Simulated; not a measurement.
# Co2V2O6, PBE +U: a self-consistent calculation at fixed positions

Program: an electronic-structure code (development build), plane waves with its own PAW datasets. The cell is a known structure type with other elements put in, at an estimated volume. It was generated, and needn't be a real material.

## Input

Lengths are in Å, energies in eV and positions fractional. Keys for the starting density, mixing and convergence are left out.

```yaml
crystal:
  lattice:
    - [2.55542067, 4.42611729, 0.0]
    - [-2.55542067, 4.42611729, 0.0]
    - [0.0, -2.95074183, 4.71208518]
  atoms:
    - { symbol: Co, position: [0.3565, 0.3565, 0.0695] }
    - { symbol: Co, position: [0.6435, 0.6435, 0.9305] }
    - { symbol: V, position: [0.14696, 0.14696, 0.44088] }
    - { symbol: V, position: [0.85304, 0.85304, 0.55912] }
    - { symbol: O, position: [0.56343, 0.95053, 0.73437] }
    - { symbol: O, position: [0.22041, 0.56343, 0.73437] }
    - { symbol: O, position: [0.95053, 0.22041, 0.73437] }
    - { symbol: O, position: [0.43657, 0.04947, 0.26563] }
    - { symbol: O, position: [0.77959, 0.43657, 0.26563] }
    - { symbol: O, position: [0.04947, 0.77959, 0.26563] }
kpoints:
  mp_grid: { grid: [4, 4, 4], shift: [0.0, 0.0, 0.5] }
magnetization:
  spin_polarized: true
scf:
  occupations: { method: fermi_dirac, width: 0.0499 }
hamiltonian:
  pseudopotentials: { kind: paw }
  xc: pbe
  hubbard:
    projectors: all-electron-ortho-atomic
    sites:
      - { species: Co, l: d, u_eff: 3.14 }
      - { species: V, l: d, u_eff: 6.74 }
basis:
  ecutwfc: 420
```

## Result

- Free energy: -19470.6388 eV per cell, -1947.0639 eV per atom (its zero depends on the PAW datasets)
- Energy extrapolated to zero smearing: -19470.6388 eV per cell
- Valence electrons: 96
- k-points at the start of the run: 32 (the crystal's symmetry wasn't imposed)
- Spin: collinear
- Total spin moment of the cell: about 8.0 μB

Electrons near each atom are the smooth valence density's integral over a sphere (radii in Å: Co 1.39, V 1.40, O 0.95). The spheres may overlap, only waves up to 11 Å⁻¹ are summed, and the values aren't ionic charges. The spin moments are the program's own, from other spheres that don't overlap.

| Atom | Electrons | Spin moment, μB |
|---|---|---|
| Co 1 | 16.27 | 2.55 |
| Co 2 | 16.27 | 2.55 |
| V 3 | 12.98 | 0.95 |
| V 4 | 12.98 | 0.95 |
| O 5 | 5.74 | 0.01 |
| O 6 | 5.74 | 0.01 |
| O 7 | 5.74 | 0.00 |
| O 8 | 5.74 | 0.01 |
| O 9 | 5.74 | 0.00 |
| O 10 | 5.74 | 0.00 |

Long-wave Fourier components of the smooth valence density, as its integral over the cell times exp(-iG·r), in electrons:

| h k l | d, Å | Re | Im |
|---|---|---|---|
| 0 0 1 | 4.712 | 4.19 | 0.00 |
| 0 1 0 | 4.224 | -3.43 | 0.00 |
| 1 0 0 | 4.224 | -3.44 | 0.00 |
| 1 1 -1 | 4.224 | -3.43 | 0.00 |
| 1 1 0 | 3.751 | -14.4 | 0.00 |
| 0 1 -1 | 3.751 | -14.4 | 0.00 |
| 1 0 -1 | 3.751 | -14.4 | 0.00 |
| 0 1 1 | 2.762 | -32.0 | 0.00 |
| 1 0 1 | 2.762 | -32.0 | 0.00 |
| 1 1 -2 | 2.762 | -31.9 | 0.00 |
| 1 -1 0 | 2.555 | 25.7 | 0.00 |
| 1 2 -1 | 2.555 | 25.7 | 0.00 |
| 2 1 -1 | 2.555 | 25.7 | 0.00 |
| 1 1 1 | 2.383 | 1.98 | 0.00 |

This state isn't known to be the ground state.
